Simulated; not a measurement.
# NaFeSe2F8, r2SCAN: a self-consistent calculation at fixed positions

Program: an electronic-structure code (development build), plane waves with its own PAW datasets. The cell is a known structure type with other elements put in, then strained and with its atoms displaced. It was generated, and needn't be a real material.

## Input

Lengths are in Å, energies in eV and positions fractional. Keys for the starting density, mixing and convergence are left out.

```yaml
crystal:
  lattice:
    - [4.418071, 2.925965, 0.025071]
    - [4.404168, -2.904871, -0.005813]
    - [0.310681, -0.040033, -7.684368]
  atoms:
    - { symbol: Na, position: [0.007437, 0.983954, 0.498233] }
    - { symbol: Fe, position: [0.002615, 0.987508, 0.003805] }
    - { symbol: Se, position: [0.349099, 0.359629, 0.777198] }
    - { symbol: Se, position: [0.625841, 0.639214, 0.222669] }
    - { symbol: F, position: [0.243594, 0.238192, 0.949142] }
    - { symbol: F, position: [0.756187, 0.772552, 0.040152] }
    - { symbol: F, position: [0.272818, 0.278983, 0.583202] }
    - { symbol: F, position: [0.705421, 0.720546, 0.419602] }
    - { symbol: F, position: [0.737529, 0.214469, 0.799673] }
    - { symbol: F, position: [0.768371, 0.26265, 0.207407] }
    - { symbol: F, position: [0.266482, 0.76523, 0.204463] }
    - { symbol: F, position: [0.231269, 0.732074, 0.796858] }
kpoints:
  mp_grid: { grid: [4, 4, 3], shift: [0.5, 0.0, 0.5] }
magnetization:
  spin_polarized: false
scf:
  occupations: { method: fermi_dirac }
  lower_state_search: "off"
hamiltonian:
  pseudopotentials: { kind: paw }
  xc: r2scan
total_charge: 1
basis:
  ecutwfc: 500
```

## Result

- Free energy: -23400.0362 eV per cell, -1950.0030 eV per atom (its zero depends on the PAW datasets)
- Energy extrapolated to zero smearing: -23399.9004 eV per cell
- Valence electrons: 112
- k-points at the start of the run: 24
- Spin: not polarised

Electrons near each atom are the smooth valence density's integral over a sphere (radii in Å: Na 1.40, Fe 1.40, Se 1.40, F 0.96). The spheres may overlap, only waves up to 11 Å⁻¹ are summed, and the values aren't ionic charges.

| Atom | Electrons |
|---|---|
| Na 1 | 8.08 |
| Fe 2 | 15.33 |
| Se 3 | 17.07 |
| Se 4 | 16.63 |
| F 5 | 6.86 |
| F 6 | 6.77 |
| F 7 | 6.82 |
| F 8 | 6.79 |
| F 9 | 6.72 |
| F 10 | 6.74 |
| F 11 | 6.78 |
| F 12 | 6.75 |

Long-wave Fourier components of the smooth valence density, as its integral over the cell times exp(-iG·r), in electrons:

| h k l | d, Å | Re | Im |
|---|---|---|---|
| 0 0 1 | 7.685 | 20.6 | 0.04 |
| 1 0 0 | 4.875 | 2.65 | -1.88 |
| 0 1 0 | 4.852 | 4.38 | 1.85 |
| 1 1 0 | 4.408 | 16.8 | 1.35 |
| 0 1 1 | 4.159 | 34.6 | 0.50 |
| 1 0 1 | 4.139 | 33.8 | 1.93 |
| 1 0 -1 | 4.094 | -22.0 | -1.48 |
| 0 1 -1 | 4.048 | -21.2 | 0.33 |
| 1 1 1 | 3.888 | -20.6 | -1.44 |
| 0 0 2 | 3.842 | -6.77 | 0.64 |
| 1 1 -1 | 3.762 | 39.7 | 4.88 |
| 0 1 2 | 3.057 | 33.0 | 1.89 |
| 1 0 2 | 3.036 | 31.9 | 0.52 |
| 1 0 -2 | 3.000 | 28.1 | 1.43 |

This state isn't known to be the ground state.
